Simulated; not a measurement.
# Er3Ni9, PBE: a self-consistent calculation at fixed positions

Program: an electronic-structure code (development build), plane waves with its own PAW datasets. The cell is a known structure type with other elements put in, then strained and with its atoms displaced. It was generated, and needn't be a real material.

## Input

Lengths are in Å, energies in eV and positions fractional. Keys for the starting density, mixing and convergence are left out.

```yaml
crystal:
  lattice:
    - [4.875737, -0.003833, 0.000966]
    - [-2.441188, 4.314427, -0.017076]
    - [0.003782, -2.906107, 8.097936]
  atoms:
    - { symbol: Er, position: [0.010275, 0.041959, 0.020756] }
    - { symbol: Ni, position: [0.3374, 0.666195, 0.985077] }
    - { symbol: Ni, position: [0.681658, 0.340394, 0.986939] }
    - { symbol: Er, position: [0.104539, 0.250208, 0.432091] }
    - { symbol: Er, position: [0.844097, 0.699418, 0.562436] }
    - { symbol: Ni, position: [0.584275, 0.685106, 0.269006] }
    - { symbol: Ni, position: [0.563619, 0.166397, 0.244153] }
    - { symbol: Ni, position: [0.110214, 0.672441, 0.264136] }
    - { symbol: Ni, position: [0.422169, 0.332969, 0.758067] }
    - { symbol: Ni, position: [0.925894, 0.358763, 0.740362] }
    - { symbol: Ni, position: [0.394548, 0.829918, 0.751761] }
    - { symbol: Ni, position: [0.430579, 0.973815, 0.497853] }
kpoints:
  mp_grid: { grid: [4, 5, 3], shift: [0.0, 0.5, 0.0] }
magnetization:
  spin_polarized: false
scf:
  occupations: { method: fermi_dirac }
  lower_state_search: "off"
hamiltonian:
  pseudopotentials: { kind: paw }
  xc: pbe
basis:
  ecutwfc: 420
```

## Result

- Free energy: -88818.3874 eV per cell, -7401.5323 eV per atom (its zero depends on the PAW datasets)
- Energy extrapolated to zero smearing: -88817.3424 eV per cell
- Valence electrons: 228
- k-points at the start of the run: 31
- Spin: not polarised

Electrons near each atom are the smooth valence density's integral over a sphere (radii in Å: Er 1.40, Ni 1.38). The spheres may overlap, only waves up to 11 Å⁻¹ are summed, and the values aren't ionic charges.

| Atom | Electrons |
|---|---|
| Er 1 | 20.02 |
| Ni 2 | 17.77 |
| Ni 3 | 17.73 |
| Er 4 | 20.27 |
| Er 5 | 20.23 |
| Ni 6 | 17.90 |
| Ni 7 | 17.82 |
| Ni 8 | 18.05 |
| Ni 9 | 17.92 |
| Ni 10 | 17.90 |
| Ni 11 | 17.92 |
| Ni 12 | 18.06 |

Long-wave Fourier components of the smooth valence density, as its integral over the cell times exp(-iG·r), in electrons:

| h k l | d, Å | Re | Im |
|---|---|---|---|
| 0 0 1 | 8.087 | -3.12 | -0.37 |
| 0 1 -1 | 4.252 | -19.7 | 0.97 |
| 1 -1 0 | 4.181 | -21.8 | -1.88 |
| 1 0 0 | 4.176 | -15.5 | -8.85 |
| 0 1 0 | 4.053 | -5.20 | 0.14 |
| 0 0 2 | 4.043 | -5.58 | 7.42 |
| 1 -1 1 | 4.014 | -1.97 | 1.93 |
| 1 0 -1 | 4.008 | -10.1 | 3.61 |
| 0 1 -2 | 3.527 | 10.7 | 2.08 |
| 1 -1 -1 | 3.472 | -2.95 | 10.5 |
| 1 0 1 | 3.470 | -2.12 | 0.42 |
| 0 1 1 | 3.211 | 3.57 | -17.6 |
| 1 -1 2 | 3.202 | 8.85 | -1.77 |
| 1 0 -2 | 3.199 | 9.93 | 8.71 |

This state isn't known to be the ground state.
